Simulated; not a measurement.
# Re4O8, r2SCAN: a self-consistent calculation at fixed positions

Program: an electronic-structure code (development build), plane waves with its own PAW datasets. The cell matches entry 9009092 of the Crystallography Open Database, at 0.972 times its volume per atom.

## Input

Lengths are in Å, energies in eV and positions fractional. Keys for the starting density, mixing and convergence are left out.

```yaml
crystal:
  lattice:
    - [4.76341602, 0.0, 0.0]
    - [0.0, 5.58934288, 0.0]
    - [0.0, 0.0, 4.55671146]
  atoms:
    - { symbol: Re, position: [0.0, 0.11, 0.25] }
    - { symbol: Re, position: [0.5, 0.39, 0.75] }
    - { symbol: Re, position: [0.0, 0.89, 0.75] }
    - { symbol: Re, position: [0.5, 0.61, 0.25] }
    - { symbol: O, position: [0.25, 0.36, 0.125] }
    - { symbol: O, position: [0.25, 0.14, 0.625] }
    - { symbol: O, position: [0.75, 0.14, 0.875] }
    - { symbol: O, position: [0.75, 0.36, 0.375] }
    - { symbol: O, position: [0.75, 0.64, 0.875] }
    - { symbol: O, position: [0.75, 0.86, 0.375] }
    - { symbol: O, position: [0.25, 0.86, 0.125] }
    - { symbol: O, position: [0.25, 0.64, 0.625] }
kpoints:
  mp_grid: { grid: [4, 3, 4], shift: [0.0, 0.5, 0.5] }
magnetization:
  spin_polarized: false
scf:
  occupations: { method: fermi_dirac }
  lower_state_search: "off"
hamiltonian:
  pseudopotentials: { kind: paw }
  xc: r2scan
basis:
  ecutwfc: 500
```

## Result

- Free energy: -48069.3880 eV per cell, -4005.7823 eV per atom (its zero depends on the PAW datasets)
- Energy extrapolated to zero smearing: -48069.3418 eV per cell
- Valence electrons: 108
- k-points at the start of the run: 12
- Spin: not polarised

Electrons near each atom are the smooth valence density's integral over a sphere (radii in Å: Re 1.40, O 0.95). The spheres may overlap, only waves up to 11 Å⁻¹ are summed, and the values aren't ionic charges.

| Atom | Electrons |
|---|---|
| Re 1 | 14.65 |
| Re 2 | 14.65 |
| Re 3 | 14.65 |
| Re 4 | 14.65 |
| O 5 | 5.90 |
| O 6 | 5.90 |
| O 7 | 5.90 |
| O 8 | 5.90 |
| O 9 | 5.90 |
| O 10 | 5.90 |
| O 11 | 5.90 |
| O 12 | 5.90 |

Long-wave Fourier components of the smooth valence density, as its integral over the cell times exp(-iG·r), in electrons:

| h k l | d, Å | Re | Im |
|---|---|---|---|
| 1 1 0 | 3.625 | 29.6 | 0.00 |
| 1 -1 0 | 3.625 | 29.6 | 0.00 |
| 1 1 1 | 2.837 | -19.3 | 0.00 |
| 1 1 -1 | 2.837 | 19.3 | 0.00 |
| 1 -1 1 | 2.837 | 19.3 | 0.00 |
| 1 -1 -1 | 2.837 | -19.3 | 0.00 |
| 0 2 0 | 2.795 | -0.37 | 0.00 |
| 0 2 1 | 2.382 | -3.43 | 0.00 |
| 0 2 -1 | 2.382 | 3.43 | 0.00 |
| 2 0 0 | 2.382 | -4.79 | 0.00 |
| 0 0 2 | 2.278 | -22.7 | 0.00 |
| 1 2 1 | 2.131 | 18.2 | 0.00 |
| 1 2 -1 | 2.131 | 18.2 | 0.00 |
| 1 -2 1 | 2.131 | -18.2 | 0.00 |

This state isn't known to be the ground state.
